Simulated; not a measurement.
# Mo2Pd2, a composed functional: a self-consistent calculation at fixed positions

Program: an electronic-structure code (development build), plane waves with its own PAW datasets. The cell is a known structure type with other elements put in, at an estimated volume. It was generated, and needn't be a real material.

## Input

Lengths are in Å, energies in eV and positions fractional. Keys for the starting density, mixing and convergence are left out.

```yaml
crystal:
  lattice:
    - [1.83393466, 3.17646419, 0.0]
    - [-1.83393466, 3.17646419, 0.0]
    - [0.0, 0.0, 4.79849925]
  atoms:
    - { symbol: Mo, position: [0.3333, 0.3334, 0.25], spin: 2.0 }
    - { symbol: Mo, position: [0.6666, 0.6667, 0.75], spin: -2.0 }
    - { symbol: Pd, position: [0.0, 0.0, 0.0], spin: 1.0 }
    - { symbol: Pd, position: [0.0, 0.0, 0.5], spin: -1.0 }
kpoints:
  mp_grid: { grid: [3, 3, 2], shift: [0, 0, 0] }
magnetization:
  spin_polarized: true
scf:
  occupations: { method: fermi_dirac }
hamiltonian:
  pseudopotentials: { kind: paw }
  xc: { preset: r2scan0, exx: 0.184 }
basis:
  ecutwfc: 500
```

## Result

The hybrid ran on the mesh above. Its free energy and density were then corrected to a 6×6×4 mesh, by adding the change that an r2SCAN run showed between the two meshes.

- Free energy: -23896.0870 eV per cell, -5974.0217 eV per atom (its zero depends on the PAW datasets)
- Valence electrons: 64
- k-points at the start of the run: 10
- Spin: collinear
- Total spin moment of the cell: about 0.0 μB

Electrons near each atom are the smooth valence density's integral over a sphere (radii in Å: Mo 1.40, Pd 1.40). The spheres may overlap, only waves up to 11 Å⁻¹ are summed, and the values aren't ionic charges. The spin moments are the program's own, from other spheres that don't overlap.

| Atom | Electrons | Spin moment, μB |
|---|---|---|
| Mo 1 | 13.12 | 0.34 |
| Mo 2 | 13.12 | -0.34 |
| Pd 3 | 18.54 | 0.00 |
| Pd 4 | 18.54 | 0.00 |

Long-wave Fourier components of the smooth valence density, as its integral over the cell times exp(-iG·r), in electrons:

| h k l | d, Å | Re | Im |
|---|---|---|---|
| 0 1 0 | 3.176 | 16.1 | 0.00 |
| 1 0 0 | 3.176 | 16.1 | 0.00 |
| 1 1 0 | 3.176 | 16.1 | 0.00 |
| 0 1 1 | 2.649 | -11.5 | 0.00 |
| 0 1 -1 | 2.649 | 11.5 | 0.00 |
| 1 0 1 | 2.649 | -11.5 | 0.00 |
| 1 0 -1 | 2.649 | 11.5 | 0.00 |
| 1 1 1 | 2.649 | 11.5 | 0.00 |
| 1 1 -1 | 2.649 | -11.5 | 0.00 |
| 0 0 2 | 2.399 | 7.18 | 0.00 |
| 0 1 2 | 1.915 | 17.8 | 0.00 |
| 0 1 -2 | 1.915 | 17.8 | 0.00 |
| 1 0 2 | 1.915 | 17.8 | 0.00 |
| 1 0 -2 | 1.915 | 17.8 | 0.00 |

This state isn't known to be the ground state.
